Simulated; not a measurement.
# GaFe2Ti, PBE: a self-consistent calculation at fixed positions

Program: an electronic-structure code (development build), plane waves with its own PAW datasets. The cell is a known structure type with other elements put in, at an estimated volume. It was generated, and needn't be a real material.

## Input

Lengths are in Å, energies in eV and positions fractional. Keys for the starting density, mixing and convergence are left out.

```yaml
crystal:
  lattice:
    - [0.0, 2.93520506, 2.93520506]
    - [2.93520506, 0.0, 2.93520506]
    - [2.93520506, 2.93520506, 0.0]
  atoms:
    - { symbol: Ga, position: [0.5, 0.5, 0.5] }
    - { symbol: Fe, position: [0.25, 0.25, 0.25], spin: 4, spin_axis: [1.0, 0.0, 0.0] }
    - { symbol: Fe, position: [0.75, 0.75, 0.75], spin: 4, spin_axis: [1.0, 0.0, 0.0] }
    - { symbol: Ti, position: [0.0, 0.0, 0.0], spin: 1, spin_axis: [1.0, 0.0, 0.0] }
kpoints:
  mp_grid: { grid: [5, 5, 5], shift: [0.0, 0.0, 0.0] }
magnetization:
  noncollinear: true
  spin_orbit: false
  spin_spiral: { q: [0.0, 0.0, 0.0] }
scf:
  occupations: { method: fermi_dirac }
hamiltonian:
  pseudopotentials: { kind: paw }
  xc: pbe
basis:
  ecutwfc: 420
```

## Result

- Free energy: -15245.1423 eV per cell, -3811.2856 eV per atom (its zero depends on the PAW datasets)
- Energy extrapolated to zero smearing: -15245.0855 eV per cell
- Valence electrons: 57
- k-points at the start of the run: 10
- Spin: spinor wavefunctions

Electrons near each atom are the smooth valence density's integral over a sphere (radii in Å: Ga 1.40, Fe 1.40, Ti 1.40). The spheres may overlap, only waves up to 11 Å⁻¹ are summed, and the values aren't ionic charges. The spin moments are the program's own, under a smooth weight round each atom that overlaps its neighbours', so an atom can show some of a neighbour's spin and they needn't add up to the total. Each is in the spiral's frame at its atom.

| Atom | Electrons | Spin moment (x, y, z), μB |
|---|---|---|
| Ga 1 | 12.55 | -0.01, 0.00, 0.00 |
| Fe 2 | 16.06 | 0.56, 0.00, 0.00 |
| Fe 3 | 16.06 | 0.56, 0.00, 0.00 |
| Ti 4 | 11.35 | -0.21, 0.00, 0.00 |

Long-wave Fourier components of the smooth valence density, as the integral over the cell of the density times exp(-iG·r), in electrons:

| h k l | d, Å | Re | Im |
|---|---|---|---|
| 1 1 1 | 3.389 | -1.68 | 0.00 |
| 0 0 1 | 3.389 | -1.68 | 0.00 |
| 0 1 0 | 3.389 | -1.68 | 0.00 |
| 1 0 0 | 3.389 | -1.68 | 0.00 |
| 0 1 1 | 2.935 | -6.48 | 0.00 |
| 1 0 1 | 2.935 | -6.48 | 0.00 |
| 1 1 0 | 2.935 | -6.48 | 0.00 |
| 1 2 1 | 2.075 | 29.5 | 0.00 |
| 2 1 1 | 2.075 | 29.5 | 0.00 |
| 0 1 -1 | 2.075 | 29.5 | 0.00 |
| 1 0 -1 | 2.075 | 29.5 | 0.00 |
| 1 1 2 | 2.075 | 29.5 | 0.00 |
| 1 -1 0 | 2.075 | 29.5 | 0.00 |
| 0 2 1 | 1.770 | -2.23 | 0.00 |

This state isn't known to be the ground state.
